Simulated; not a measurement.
# OsF6K, PBE: a self-consistent calculation at fixed positions

Program: an electronic-structure code (development build), plane waves with its own PAW datasets. The cell is strained, with displaced atoms. It was generated, and needn't be a real material.

## Input

Lengths are in Å, energies in eV and positions fractional. Keys for the starting density, mixing and convergence are left out.

```yaml
crystal:
  lattice:
    - [5.037332, 0.005523, 0.038831]
    - [-0.624122, 4.885707, 0.017915]
    - [-0.592252, -0.676124, 4.92506]
  atoms:
    - { symbol: Os, position: [0.004278, 0.003765, 0.993937] }
    - { symbol: F, position: [0.728957, 0.792806, 0.106378] }
    - { symbol: F, position: [0.10808, 0.713566, 0.788472] }
    - { symbol: F, position: [0.786333, 0.097065, 0.703097] }
    - { symbol: F, position: [0.275776, 0.205313, 0.899612] }
    - { symbol: F, position: [0.893218, 0.282045, 0.206016] }
    - { symbol: F, position: [0.205033, 0.902793, 0.290863] }
    - { symbol: K, position: [0.503376, 0.50319, 0.508064] }
kpoints:
  mp_grid: { grid: [4, 4, 4], shift: [0.0, 0.0, 0.5] }
magnetization:
  spin_polarized: false
scf:
  occupations: { method: fermi_dirac, width: 0.1287 }
  lower_state_search: "off"
hamiltonian:
  pseudopotentials: { kind: paw }
  xc: pbe
basis:
  ecutwfc: 420
```

## Result

- Free energy: -17771.4944 eV per cell, -2221.4368 eV per atom (its zero depends on the PAW datasets)
- Energy extrapolated to zero smearing: -17771.2474 eV per cell
- Valence electrons: 67
- k-points at the start of the run: 32
- Spin: not polarised

Electrons near each atom are the smooth valence density's integral over a sphere (radii in Å: Os 1.40, F 0.96, K 1.40). The spheres may overlap, only waves up to 11 Å⁻¹ are summed, and the values aren't ionic charges.

| Atom | Electrons |
|---|---|
| Os 1 | 16.83 |
| F 2 | 6.79 |
| F 3 | 6.78 |
| F 4 | 6.75 |
| F 5 | 6.85 |
| F 6 | 6.78 |
| F 7 | 6.76 |
| K 8 | 7.79 |

Long-wave Fourier components of the smooth valence density, as the integral over the cell of the density times exp(-iG·r), in electrons:

| h k l | d, Å | Re | Im |
|---|---|---|---|
| 1 0 0 | 4.957 | 16.9 | -0.07 |
| 0 0 1 | 4.933 | 15.4 | 0.59 |
| 0 1 0 | 4.844 | 16.6 | -0.12 |
| 1 0 -1 | 3.743 | 13.4 | -0.33 |
| 1 -1 0 | 3.736 | 13.8 | -0.20 |
| 0 1 -1 | 3.708 | 13.3 | -0.41 |
| 1 0 1 | 3.293 | 18.2 | -0.85 |
| 0 1 1 | 3.250 | 16.3 | -0.63 |
| 1 1 0 | 3.245 | 17.3 | -0.31 |
| 1 -1 1 | 2.986 | 9.97 | -0.26 |
| 1 -1 -1 | 2.971 | 11.0 | -0.21 |
| 1 1 -1 | 2.953 | 9.47 | -0.98 |
| 1 1 1 | 2.520 | -19.4 | -0.09 |
| 2 0 0 | 2.478 | -4.26 | -0.77 |

This state isn't known to be the ground state.
